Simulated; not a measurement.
# Cl4Os, PBE: a self-consistent calculation at fixed positions

Program: an electronic-structure code (development build), plane waves with its own PAW datasets. The cell is strained, with displaced atoms. It was generated, and needn't be a real material.

## Input

Lengths are in Å, energies in eV and positions fractional. Keys for the starting density, mixing and convergence are left out.

```yaml
crystal:
  lattice:
    - [3.98744, 4.18716, 0.000101]
    - [3.987474, -4.187193, 0.000164]
    - [-0.000119, 2.7e-05, -3.58062]
  atoms:
    - { symbol: Cl, position: [0.187015, 0.803823, 0.461748] }
    - { symbol: Cl, position: [0.806193, 0.176391, 0.508429] }
    - { symbol: Os, position: [0.977393, 0.991301, 0.976393] }
    - { symbol: Cl, position: [0.258142, 0.30224, 0.980152] }
    - { symbol: Cl, position: [0.731171, 0.727291, 0.025117] }
kpoints:
  mp_grid: { grid: [3, 3, 5], shift: [0.5, 0.5, 0.5] }
magnetization:
  spin_polarized: false
scf:
  occupations: { method: fermi_dirac }
  lower_state_search: "off"
hamiltonian:
  pseudopotentials: { kind: paw }
  xc: pbe
basis:
  ecutwfc: 420
```

## Result

- Free energy: -15703.6011 eV per cell, -3140.7202 eV per atom (its zero depends on the PAW datasets)
- Energy extrapolated to zero smearing: -15703.4943 eV per cell
- Valence electrons: 44
- k-points at the start of the run: 23
- Spin: not polarised

Electrons near each atom are the smooth valence density's integral over a sphere (radii in Å: Cl 1.28, Os 1.40). The spheres may overlap, only waves up to 11 Å⁻¹ are summed, and the values aren't ionic charges.

| Atom | Electrons |
|---|---|
| Cl 1 | 6.23 |
| Cl 2 | 6.34 |
| Os 3 | 15.17 |
| Cl 4 | 6.19 |
| Cl 5 | 6.46 |

Long-wave Fourier components of the smooth valence density, as its integral over the cell times exp(-iG·r), in electrons:

| h k l | d, Å | Re | Im |
|---|---|---|---|
| 0 1 0 | 5.775 | 15.1 | 1.19 |
| 1 0 0 | 5.775 | 16.5 | 1.84 |
| 1 -1 0 | 4.187 | 14.2 | 2.50 |
| 1 1 0 | 3.987 | 11.2 | 3.58 |
| 0 0 1 | 3.581 | 10.3 | 0.63 |
| 0 1 -1 | 3.043 | 2.85 | -0.55 |
| 1 0 -1 | 3.043 | 6.00 | 0.01 |
| 1 0 1 | 3.043 | 5.65 | 2.23 |
| 0 1 1 | 3.043 | 6.55 | 1.61 |
| 0 2 0 | 2.888 | -1.60 | 1.51 |
| 2 0 0 | 2.888 | -2.86 | 1.84 |
| 1 -1 1 | 2.721 | 17.1 | 2.73 |
| 1 -1 -1 | 2.721 | 18.7 | -0.27 |
| 1 1 -1 | 2.664 | -2.93 | 0.70 |

This state isn't known to be the ground state.
